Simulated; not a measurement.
# BiYb, PBE with spin-orbit coupling: a self-consistent calculation at fixed positions

Program: an electronic-structure code (development build), plane waves with its own PAW datasets. The cell is a known structure type with other elements put in, at an estimated volume. It was generated, and needn't be a real material.

## Input

Lengths are in Å, energies in eV and positions fractional. Keys for the starting density, mixing and convergence are left out.

```yaml
crystal:
  lattice:
    - [3.985726, 0.0, 0.0]
    - [0.0, 3.985726, 0.0]
    - [0.0, 0.0, 3.985726]
  atoms:
    - { symbol: Bi, position: [0.0, 0.0, 0.0] }
    - { symbol: Yb, position: [0.5, 0.5, 0.5], spin: 1, spin_axis: [0.0, 0.0, 1.0] }
kpoints:
  mp_grid: { grid: [5, 5, 5], shift: [0.5, 0.5, 0.5] }
magnetization:
  noncollinear: true
  spin_orbit: true
scf:
  occupations: { method: fermi_dirac, width: 0.0322 }
hamiltonian:
  pseudopotentials: { kind: paw_fr }
  xc: pbe
basis:
  ecutwfc: 420
```

## Result

- Free energy: -26250.5734 eV per cell, -13125.2867 eV per atom (its zero depends on the PAW datasets)
- Energy extrapolated to zero smearing: -26250.5641 eV per cell
- Valence electrons: 39
- k-points at the start of the run: 18
- Spin: spinor wavefunctions, with every site's spin moment under 0.01 μB

Electrons near each atom are the smooth valence density's integral over a sphere (radii in Å: Bi 1.40, Yb 1.40). The spheres may overlap, only waves up to 11 Å⁻¹ are summed, and the values aren't ionic charges.

| Atom | Electrons |
|---|---|
| Bi 1 | 12.95 |
| Yb 2 | 21.93 |

Long-wave Fourier components of the smooth valence density, as its integral over the cell times exp(-iG·r), in electrons:

| h k l | d, Å | Re | Im |
|---|---|---|---|
| 0 0 1 | 3.986 | -8.59 | 0.00 |
| 0 1 0 | 3.986 | -8.59 | 0.00 |
| 1 0 0 | 3.986 | -8.59 | 0.00 |
| 0 1 1 | 2.818 | 23.2 | 0.00 |
| 0 1 -1 | 2.818 | 23.2 | 0.00 |
| 1 0 1 | 2.818 | 23.2 | 0.00 |
| 1 0 -1 | 2.818 | 23.2 | 0.00 |
| 1 1 0 | 2.818 | 23.2 | 0.00 |
| 1 -1 0 | 2.818 | 23.2 | 0.00 |
| 1 1 1 | 2.301 | -8.18 | 0.00 |
| 1 1 -1 | 2.301 | -8.18 | 0.00 |
| 1 -1 1 | 2.301 | -8.18 | 0.00 |
| 1 -1 -1 | 2.301 | -8.18 | 0.00 |
| 0 0 2 | 1.993 | 16.2 | 0.00 |

This state isn't known to be the ground state.
